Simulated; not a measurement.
# Bi2GdIO3, a composed functional: a self-consistent calculation at fixed positions

Program: an electronic-structure code (development build), plane waves with its own PAW datasets. The cell is a crystal's, with a point defect. It was generated, and needn't be a real material.

## Input

Lengths are in Å, energies in eV and positions fractional. Keys for the starting density, mixing and convergence are left out.

```yaml
crystal:
  lattice:
    - [3.982013, 0.003139, -0.061921]
    - [0.003139, 3.881922, 0.032227]
    - [-0.150299, 0.078224, 9.83398]
  atoms:
    - { symbol: Bi, position: [0.504894, 0.487454, 0.742794] }
    - { symbol: Bi, position: [0.501705, 0.507584, 0.276694] }
    - { symbol: Gd, position: [0.987254, 0.030701, 0.984492] }
    - { symbol: I, position: [0.994574, 0.98614, 0.504836] }
    - { symbol: O, position: [0.4638, 0.014434, 0.849072] }
    - { symbol: O, position: [0.501985, 0.961328, 0.142401] }
    - { symbol: O, position: [0.020831, 0.494932, 0.154098] }
kpoints:
  mp_grid: { grid: [5, 5, 2], shift: [0.5, 0.5, 0.0] }
magnetization:
  spin_polarized: false
scf:
  occupations: { method: fermi_dirac }
  lower_state_search: "off"
hamiltonian:
  pseudopotentials: { kind: paw }
  xc: { exchange: slater, correlation: lyp }
basis:
  ecutwfc: 420
```

## Result

- Free energy: -41920.1474 eV per cell, -5988.5925 eV per atom (its zero depends on the PAW datasets)
- Energy extrapolated to zero smearing: -41919.7117 eV per cell
- Valence electrons: 83
- k-points at the start of the run: 26
- Spin: not polarised

Electrons near each atom are the smooth valence density's integral over a sphere (radii in Å: Bi 1.40, Gd 1.40, I 1.40, O 0.95). The spheres may overlap, only waves up to 11 Å⁻¹ are summed, and the values aren't ionic charges.

| Atom | Electrons |
|---|---|
| Bi 1 | 12.78 |
| Bi 2 | 12.66 |
| Gd 3 | 15.76 |
| I 4 | 15.06 |
| O 5 | 5.63 |
| O 6 | 5.54 |
| O 7 | 5.53 |

Long-wave Fourier components of the smooth valence density, as its integral over the cell times exp(-iG·r), in electrons:

| h k l | d, Å | Re | Im |
|---|---|---|---|
| 0 0 1 | 9.829 | 8.18 | -2.36 |
| 0 0 2 | 4.915 | 0.75 | -0.75 |
| 1 0 0 | 3.981 | 0.26 | 0.12 |
| 0 1 0 | 3.881 | 9.85 | -1.06 |
| 1 0 -1 | 3.730 | -0.91 | 2.26 |
| 1 0 1 | 3.651 | -0.63 | -3.10 |
| 0 1 1 | 3.631 | 7.82 | 2.61 |
| 0 1 -1 | 3.590 | 2.83 | -8.47 |
| 0 0 3 | 3.276 | -8.11 | 1.36 |
| 1 0 -2 | 3.141 | 37.5 | 5.92 |
| 0 1 2 | 3.071 | 37.0 | 2.77 |
| 1 0 2 | 3.048 | 37.0 | -3.04 |
| 0 1 -2 | 3.022 | 33.2 | -4.52 |
| 1 1 0 | 2.782 | 20.9 | -1.21 |

This state isn't known to be the ground state.
